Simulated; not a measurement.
# NiSnF6, PBE: a self-consistent calculation at fixed positions

Program: an electronic-structure code (development build), plane waves with its own PAW datasets. The cell is strained, with displaced atoms. It was generated, and needn't be a real material.

## Input

Lengths are in Å, energies in eV and positions fractional. Keys for the starting density, mixing and convergence are left out.

```yaml
crystal:
  lattice:
    - [2.649299, 4.560419, 0.041893]
    - [-2.588403, 4.52526, 0.033334]
    - [-2.601081, 1.535372, 4.727062]
  atoms:
    - { symbol: Ni, position: [0.484844, 0.991188, 0.496955] }
    - { symbol: Sn, position: [0.979442, 0.010245, 0.019549] }
    - { symbol: F, position: [0.434717, 0.54346, 0.250436] }
    - { symbol: F, position: [0.041364, 0.157267, 0.280431] }
    - { symbol: F, position: [0.799158, 0.783059, 0.24355] }
    - { symbol: F, position: [0.58256, 0.474805, 0.726417] }
    - { symbol: F, position: [0.982724, 0.848882, 0.73985] }
    - { symbol: F, position: [0.165472, 0.23948, 0.757736] }
kpoints:
  mp_grid: { grid: [4, 5, 4], shift: [0.5, 0.0, 0.0] }
magnetization:
  spin_polarized: false
scf:
  occupations: { method: fermi_dirac, width: 0.0101 }
  lower_state_search: "off"
hamiltonian:
  pseudopotentials: { kind: paw }
  xc: pbe
basis:
  ecutwfc: 420
```

## Result

- Free energy: -16711.2012 eV per cell, -2088.9001 eV per atom (its zero depends on the PAW datasets)
- Energy extrapolated to zero smearing: -16711.1932 eV per cell
- Valence electrons: 74
- k-points at the start of the run: 40
- Spin: not polarised

Electrons near each atom are the smooth valence density's integral over a sphere (radii in Å: Ni 1.38, Sn 1.40, F 0.96). The spheres may overlap, only waves up to 11 Å⁻¹ are summed, and the values aren't ionic charges.

| Atom | Electrons |
|---|---|
| Ni 1 | 16.64 |
| Sn 2 | 12.62 |
| F 3 | 6.62 |
| F 4 | 6.66 |
| F 5 | 6.71 |
| F 6 | 6.67 |
| F 7 | 6.64 |
| F 8 | 6.67 |

Long-wave Fourier components of the smooth valence density, as the integral over the cell of the density times exp(-iG·r), in electrons:

| h k l | d, Å | Re | Im |
|---|---|---|---|
| 0 0 1 | 4.718 | -7.11 | -1.48 |
| 1 0 0 | 4.357 | 1.10 | 0.04 |
| 0 1 1 | 4.305 | -0.31 | -2.90 |
| 1 1 0 | 4.304 | 1.55 | -3.89 |
| 1 1 1 | 3.852 | 20.4 | 3.90 |
| 1 0 -1 | 3.817 | 19.8 | 1.32 |
| 0 1 0 | 3.795 | 20.6 | 0.65 |
| 1 0 1 | 2.812 | 23.1 | 2.95 |
| 0 1 2 | 2.792 | 25.8 | 0.33 |
| 1 1 -1 | 2.769 | 19.9 | 3.16 |
| 2 1 0 | 2.637 | 5.78 | 4.06 |
| 1 -1 -1 | 2.619 | 7.77 | 3.52 |
| 1 2 1 | 2.606 | 4.07 | 3.58 |
| 1 1 2 | 2.421 | -7.78 | -3.16 |

This state isn't known to be the ground state. Spin polarisation was switched off, and a magnetic state may lie much lower.
